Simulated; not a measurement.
# Ir4Ce2Sn3, PBE: a self-consistent calculation at fixed positions

Program: an electronic-structure code (development build), plane waves with its own PAW datasets. The cell is a crystal's, with a point defect. It was generated, and needn't be a real material.

## Input

Lengths are in Å, energies in eV and positions fractional. Keys for the starting density, mixing and convergence are left out.

```yaml
crystal:
  lattice:
    - [4.569861, -0.077462, 0.013187]
    - [-0.077462, 4.576718, -0.002767]
    - [0.02944, -0.006177, 10.177911]
  atoms:
    - { symbol: Ir, position: [0.999007, 0.505985, 0.641602] }
    - { symbol: Ir, position: [0.52165, 0.999593, 0.36921] }
    - { symbol: Ce, position: [0.031959, 0.505164, 0.23678] }
    - { symbol: Ce, position: [0.481333, 0.021928, 0.760314] }
    - { symbol: Sn, position: [0.023641, 0.996477, 0.508888] }
    - { symbol: Ir, position: [0.989707, 0.013802, 0.008902] }
    - { symbol: Ir, position: [0.503961, 0.500374, 0.996335] }
    - { symbol: Sn, position: [0.998566, 0.501723, 0.902246] }
    - { symbol: Sn, position: [0.506884, 0.004226, 0.102224] }
kpoints:
  mp_grid: { grid: [4, 4, 2], shift: [0.0, 0.0, 0.5] }
magnetization:
  spin_polarized: false
scf:
  occupations: { method: fermi_dirac }
  lower_state_search: "off"
hamiltonian:
  pseudopotentials: { kind: paw }
  xc: pbe
basis:
  ecutwfc: 420
```

## Result

- Free energy: -78965.8206 eV per cell, -8773.9801 eV per atom (its zero depends on the PAW datasets)
- Energy extrapolated to zero smearing: -78965.5136 eV per cell
- Valence electrons: 134
- k-points at the start of the run: 16
- Spin: not polarised

Electrons near each atom are the smooth valence density's integral over a sphere (radii in Å: Ir 1.40, Ce 1.40, Sn 1.40). The spheres may overlap, only waves up to 11 Å⁻¹ are summed, and the values aren't ionic charges.

| Atom | Electrons |
|---|---|
| Ir 1 | 15.85 |
| Ir 2 | 15.79 |
| Ce 3 | 9.20 |
| Ce 4 | 9.21 |
| Sn 5 | 12.44 |
| Ir 6 | 16.30 |
| Ir 7 | 16.29 |
| Sn 8 | 12.85 |
| Sn 9 | 12.85 |

Long-wave Fourier components of the smooth valence density, as its integral over the cell times exp(-iG·r), in electrons:

| h k l | d, Å | Re | Im |
|---|---|---|---|
| 0 0 1 | 10.178 | 20.9 | 0.64 |
| 0 0 2 | 5.089 | 25.8 | -2.42 |
| 0 1 0 | 4.575 | 10.6 | -1.33 |
| 1 0 0 | 4.568 | 10.6 | -0.35 |
| 1 0 1 | 4.176 | -8.23 | 18.9 |
| 0 1 -1 | 4.174 | -11.8 | 16.2 |
| 0 1 1 | 4.171 | -10.7 | -19.9 |
| 1 0 -1 | 4.159 | -10.2 | -15.5 |
| 1 0 2 | 3.409 | 6.43 | -7.86 |
| 0 1 -2 | 3.404 | 9.72 | -4.10 |
| 0 1 2 | 3.400 | 9.93 | 3.51 |
| 0 0 3 | 3.393 | 23.8 | -1.35 |
| 1 0 -2 | 3.390 | 9.10 | 10.7 |
| 1 -1 0 | 3.288 | -18.9 | 0.46 |

This state isn't known to be the ground state.
